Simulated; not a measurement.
# RbLiGa, r2SCANh: a self-consistent calculation at fixed positions

Program: an electronic-structure code (development build), plane waves with its own PAW datasets. The cell is a known structure type with other elements put in, then strained and with its atoms displaced. It was generated, and needn't be a real material.

## Input

Lengths are in Å, energies in eV and positions fractional. Keys for the starting density, mixing and convergence are left out.

```yaml
crystal:
  lattice:
    - [-0.029699, 3.5187, 3.557136]
    - [3.47989, -0.046337, 3.573774]
    - [3.43475, 3.490199, -0.001197]
  atoms:
    - { symbol: Rb, position: [0.512034, 0.515297, 0.486832] }
    - { symbol: Li, position: [0.001338, 0.006646, 0.93876] }
    - { symbol: Ga, position: [0.213571, 0.279749, 0.189638] }
kpoints:
  mp_grid: { grid: [3, 3, 3], shift: [0, 0, 0] }
magnetization:
  spin_polarized: false
scf:
  occupations: { method: gaussian, width: 0.0951 }
hamiltonian:
  pseudopotentials: { kind: paw }
  xc: r2scanh
basis:
  ecutwfc: 500
```

## Result

The hybrid ran on the mesh above. Its free energy and density were then corrected to a 5×5×5 mesh, by adding the change that an r2SCAN run showed between the two meshes.

- Free energy: -7270.9330 eV per cell, -2423.6443 eV per atom (its zero depends on the PAW datasets)
- Valence electrons: 25
- k-points at the start of the run: 14
- Spin: not polarised

Electrons near each atom are the smooth valence density's integral over a sphere (radii in Å: Rb 1.40, Li 1.40, Ga 1.40). The spheres may overlap, only waves up to 11 Å⁻¹ are summed, and the values aren't ionic charges.

| Atom | Electrons |
|---|---|
| Rb 1 | 7.55 |
| Li 2 | 2.49 |
| Ga 3 | 11.82 |

Long-wave Fourier components of the smooth valence density, as its integral over the cell times exp(-iG·r), in electrons:

| h k l | d, Å | Re | Im |
|---|---|---|---|
| 0 1 0 | 4.108 | -5.48 | -9.81 |
| 1 0 0 | 4.082 | -1.08 | -9.81 |
| 0 0 1 | 4.037 | 0.28 | -9.37 |
| 1 1 1 | 4.036 | -7.85 | 10.6 |
| 1 1 0 | 3.566 | -2.99 | -1.36 |
| 1 0 1 | 3.527 | -1.25 | -4.84 |
| 0 1 1 | 3.472 | -2.87 | -1.27 |
| 0 1 -1 | 2.514 | 11.5 | -5.59 |
| 2 1 1 | 2.501 | 11.1 | 4.89 |
| 1 -1 0 | 2.501 | 12.2 | 3.38 |
| 1 2 1 | 2.493 | 12.5 | 1.74 |
| 1 0 -1 | 2.482 | 12.6 | -2.34 |
| 1 1 2 | 2.448 | 9.83 | 6.76 |
| 1 2 0 | 2.153 | 0.36 | 7.68 |

This state isn't known to be the ground state.
